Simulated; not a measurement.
# Ge2Ru2Yb, PBE with spin-orbit coupling: a self-consistent calculation at fixed positions

Program: an electronic-structure code (development build), plane waves with its own PAW datasets. The cell matches entry 1538038 of the Crystallography Open Database, at 0.995 times its volume per atom.

## Input

Lengths are in Å, energies in eV and positions fractional. Keys for the starting density, mixing and convergence are left out.

```yaml
crystal:
  lattice:
    - [0.0, 4.196092, 0.0]
    - [4.196092, 0.0, 0.0]
    - [2.098046, 2.098046, -4.873477]
  atoms:
    - { symbol: Ge, position: [0.375, 0.375, 0.25] }
    - { symbol: Ge, position: [0.625, 0.625, 0.75] }
    - { symbol: Ru, position: [0.75, 0.25, 0.5], spin: 2, spin_axis: [0.36771, 0.36771, -0.85415] }
    - { symbol: Ru, position: [0.25, 0.75, 0.5], spin: 2, spin_axis: [0.36771, 0.36771, -0.85415] }
    - { symbol: Yb, position: [0.0, 0.0, 0.0], spin: 1, spin_axis: [0.36771, 0.36771, -0.85415] }
kpoints:
  mp_grid: { grid: [5, 5, 4], shift: [0.5, 0.5, 0.0] }
magnetization:
  noncollinear: true
  spin_orbit: true
scf:
  occupations: { method: fermi_dirac, width: 0.0648 }
hamiltonian:
  pseudopotentials: { kind: paw_fr }
  xc: pbe
basis:
  ecutwfc: 420
```

## Result

- Free energy: -34164.2793 eV per cell, -6832.8559 eV per atom (its zero depends on the PAW datasets)
- Energy extrapolated to zero smearing: -34164.2203 eV per cell
- Valence electrons: 84
- k-points at the start of the run: 33
- Spin: spinor wavefunctions
- Total spin moment of the cell: about (0.0, 0.0, 0.0) μB

Electrons near each atom are the smooth valence density's integral over a sphere (radii in Å: Ge 1.40, Ru 1.40, Yb 1.40). The spheres may overlap, only waves up to 11 Å⁻¹ are summed, and the values aren't ionic charges. The spin moments are the program's own, under a smooth weight round each atom that overlaps its neighbours', so an atom can show some of a neighbour's spin and they needn't add up to the total.

| Atom | Electrons | Spin moment (x, y, z), μB |
|---|---|---|
| Ge 1 | 13.59 | 0.00, 0.00, 0.00 |
| Ge 2 | 13.59 | 0.00, 0.00, 0.00 |
| Ru 3 | 15.43 | 0.00, 0.00, 0.00 |
| Ru 4 | 15.43 | 0.00, 0.00, 0.00 |
| Yb 5 | 22.01 | 0.01, 0.01, 0.00 |

Long-wave Fourier components of the smooth valence density, as its integral over the cell times exp(-iG·r), in electrons:

| h k l | d, Å | Re | Im |
|---|---|---|---|
| 0 0 1 | 4.873 | -6.02 | 0.00 |
| 0 1 0 | 3.854 | 3.12 | 0.00 |
| 0 1 1 | 3.854 | 3.12 | 0.00 |
| 1 0 0 | 3.854 | 3.12 | 0.00 |
| 1 0 1 | 3.854 | 3.12 | 0.00 |
| 1 1 1 | 2.967 | 16.4 | 0.00 |
| 1 -1 0 | 2.967 | 16.4 | 0.00 |
| 0 1 2 | 2.569 | 27.2 | 0.00 |
| 0 1 -1 | 2.569 | 27.2 | 0.00 |
| 1 0 2 | 2.569 | 27.2 | 0.00 |
| 1 0 -1 | 2.569 | 27.2 | 0.00 |
| 1 1 0 | 2.534 | 30.8 | 0.00 |
| 1 1 2 | 2.534 | 30.8 | 0.00 |
| 1 -1 1 | 2.534 | 30.8 | 0.00 |

This state isn't known to be the ground state.
